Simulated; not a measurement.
# C4Zn2N4, r2SCAN: a self-consistent calculation at fixed positions

Program: an electronic-structure code (development build), plane waves with its own PAW datasets. The cell matches entry 4124708 of the Crystallography Open Database, at 0.993 times its volume per atom.

## Input

Lengths are in Å, energies in eV and positions fractional. Keys for the starting density, mixing and convergence are left out.

```yaml
crystal:
  lattice:
    - [5.885825, 0.0, 0.0]
    - [0.0, 5.885825, 0.0]
    - [0.0, 0.0, 5.885825]
  atoms:
    - { symbol: C, position: [0.1882, 0.1882, 0.1882] }
    - { symbol: C, position: [0.1882, 0.8118, 0.8118] }
    - { symbol: C, position: [0.8118, 0.8118, 0.1882] }
    - { symbol: C, position: [0.8118, 0.1882, 0.8118] }
    - { symbol: Zn, position: [0.0, 0.0, 0.0] }
    - { symbol: Zn, position: [0.5, 0.5, 0.5] }
    - { symbol: "N", position: [0.3007, 0.3007, 0.3007] }
    - { symbol: "N", position: [0.3007, 0.6993, 0.6993] }
    - { symbol: "N", position: [0.6993, 0.6993, 0.3007] }
    - { symbol: "N", position: [0.6993, 0.3007, 0.6993] }
kpoints:
  mp_grid: { grid: [3, 3, 3], shift: [0.5, 0.5, 0.5] }
magnetization:
  spin_polarized: false
scf:
  occupations: { method: gaussian, width: 0.0151 }
  lower_state_search: "off"
hamiltonian:
  pseudopotentials: { kind: paw }
  xc: r2scan
basis:
  ecutwfc: 500
```

## Result

- Free energy: -9195.3035 eV per cell, -919.5304 eV per atom (its zero depends on the PAW datasets)
- Energy extrapolated to zero smearing: -9195.3035 eV per cell
- Valence electrons: 60
- k-points at the start of the run: 4
- Spin: not polarised

Electrons near each atom are the smooth valence density's integral over a sphere (radii in Å: C 1.06, Zn 1.40, N 1.02). The spheres may overlap, only waves up to 11 Å⁻¹ are summed, and the values aren't ionic charges.

| Atom | Electrons |
|---|---|
| C 1 | 4.67 |
| C 2 | 4.67 |
| C 3 | 4.67 |
| C 4 | 4.67 |
| Zn 5 | 12.35 |
| Zn 6 | 11.48 |
| N 7 | 5.38 |
| N 8 | 5.38 |
| N 9 | 5.38 |
| N 10 | 5.38 |

Long-wave Fourier components of the smooth valence density, as its integral over the cell times exp(-iG·r), in electrons:

| h k l | d, Å | Re | Im |
|---|---|---|---|
| 0 0 1 | 5.886 | -0.38 | 0.00 |
| 0 1 0 | 5.886 | -0.38 | 0.00 |
| 1 0 0 | 5.886 | -0.38 | 0.00 |
| 0 1 1 | 4.162 | 22.6 | 0.00 |
| 0 1 -1 | 4.162 | 22.6 | 0.00 |
| 1 0 1 | 4.162 | 22.6 | 0.00 |
| 1 0 -1 | 4.162 | 22.6 | 0.00 |
| 1 1 0 | 4.162 | 22.6 | 0.00 |
| 1 -1 0 | 4.162 | 22.6 | 0.00 |
| 1 1 1 | 3.398 | 0.26 | 20.7 |
| 1 1 -1 | 3.398 | 0.26 | -20.7 |
| 1 -1 1 | 3.398 | 0.26 | -20.7 |
| 1 -1 -1 | 3.398 | 0.26 | 20.7 |
| 0 0 2 | 2.943 | -0.16 | 0.00 |

This state isn't known to be the ground state.
